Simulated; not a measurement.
# Si4Ni4Ho4, PBE: a self-consistent calculation at fixed positions

Program: an electronic-structure code (development build), plane waves with its own PAW datasets. The cell is a known structure type with other elements put in, then strained and with its atoms displaced. It was generated, and needn't be a real material.

## Input

Lengths are in Å, energies in eV and positions fractional. Keys for the starting density, mixing and convergence are left out.

```yaml
crystal:
  lattice:
    - [6.596663, -0.181322, -0.070199]
    - [-0.111769, 4.040036, 0.009124]
    - [-0.077249, 0.016289, 7.29342]
  atoms:
    - { symbol: Si, position: [0.691519, 0.292231, 0.367396] }
    - { symbol: Si, position: [0.850481, 0.743551, 0.870526] }
    - { symbol: Si, position: [0.171721, 0.23289, 0.137352] }
    - { symbol: Si, position: [0.352046, 0.729953, 0.588735] }
    - { symbol: Ni, position: [0.377829, 0.227687, 0.450133] }
    - { symbol: Ni, position: [0.19605, 0.746122, 0.95039] }
    - { symbol: Ni, position: [0.841151, 0.302635, 0.025982] }
    - { symbol: Ni, position: [0.637273, 0.751426, 0.559842] }
    - { symbol: Ho, position: [0.974272, 0.248322, 0.691378] }
    - { symbol: Ho, position: [0.527658, 0.76109, 0.179093] }
    - { symbol: Ho, position: [0.52102, 0.283591, 0.798742] }
    - { symbol: Ho, position: [0.989339, 0.702862, 0.296898] }
kpoints:
  mp_grid: { grid: [3, 5, 3], shift: [0.0, 0.0, 0.5] }
magnetization:
  spin_polarized: false
scf:
  occupations: { method: fermi_dirac }
  lower_state_search: "off"
hamiltonian:
  pseudopotentials: { kind: paw }
  xc: pbe
basis:
  ecutwfc: 420
```

## Result

- Free energy: -71174.2544 eV per cell, -5931.1879 eV per atom (its zero depends on the PAW datasets)
- Energy extrapolated to zero smearing: -71172.9818 eV per cell
- Valence electrons: 172
- k-points at the start of the run: 23
- Spin: not polarised

Electrons near each atom are the smooth valence density's integral over a sphere (radii in Å: Si 1.40, Ni 1.38, Ho 1.40). The spheres may overlap, only waves up to 11 Å⁻¹ are summed, and the values aren't ionic charges.

| Atom | Electrons |
|---|---|
| Si 1 | 3.85 |
| Si 2 | 3.96 |
| Si 3 | 3.56 |
| Si 4 | 4.30 |
| Ni 5 | 18.10 |
| Ni 6 | 17.77 |
| Ni 7 | 18.15 |
| Ni 8 | 18.25 |
| Ho 9 | 19.25 |
| Ho 10 | 19.19 |
| Ho 11 | 19.26 |
| Ho 12 | 19.25 |

Long-wave Fourier components of the smooth valence density, as the integral over the cell of the density times exp(-iG·r), in electrons:

| h k l | d, Å | Re | Im |
|---|---|---|---|
| 0 0 1 | 7.292 | 1.95 | 3.19 |
| 1 0 0 | 6.588 | -7.88 | 9.60 |
| 1 0 -1 | 4.941 | 16.9 | 0.47 |
| 1 0 1 | 4.838 | 12.0 | -2.70 |
| 0 1 0 | 4.035 | -10.6 | 0.65 |
| 0 0 2 | 3.646 | 2.66 | -2.18 |
| 0 1 1 | 3.536 | 28.4 | 4.03 |
| 1 -1 0 | 3.529 | -11.2 | -3.35 |
| 0 1 -1 | 3.525 | -40.1 | 2.95 |
| 1 1 0 | 3.360 | -0.95 | -8.46 |
| 2 0 0 | 3.294 | 34.2 | 2.66 |
| 1 0 -2 | 3.219 | -28.1 | -8.12 |
| 1 -1 -1 | 3.195 | -33.0 | 1.21 |
| 1 0 2 | 3.162 | 15.7 | -3.39 |

This state isn't known to be the ground state. Spin polarisation was switched off, and a magnetic state may lie much lower.
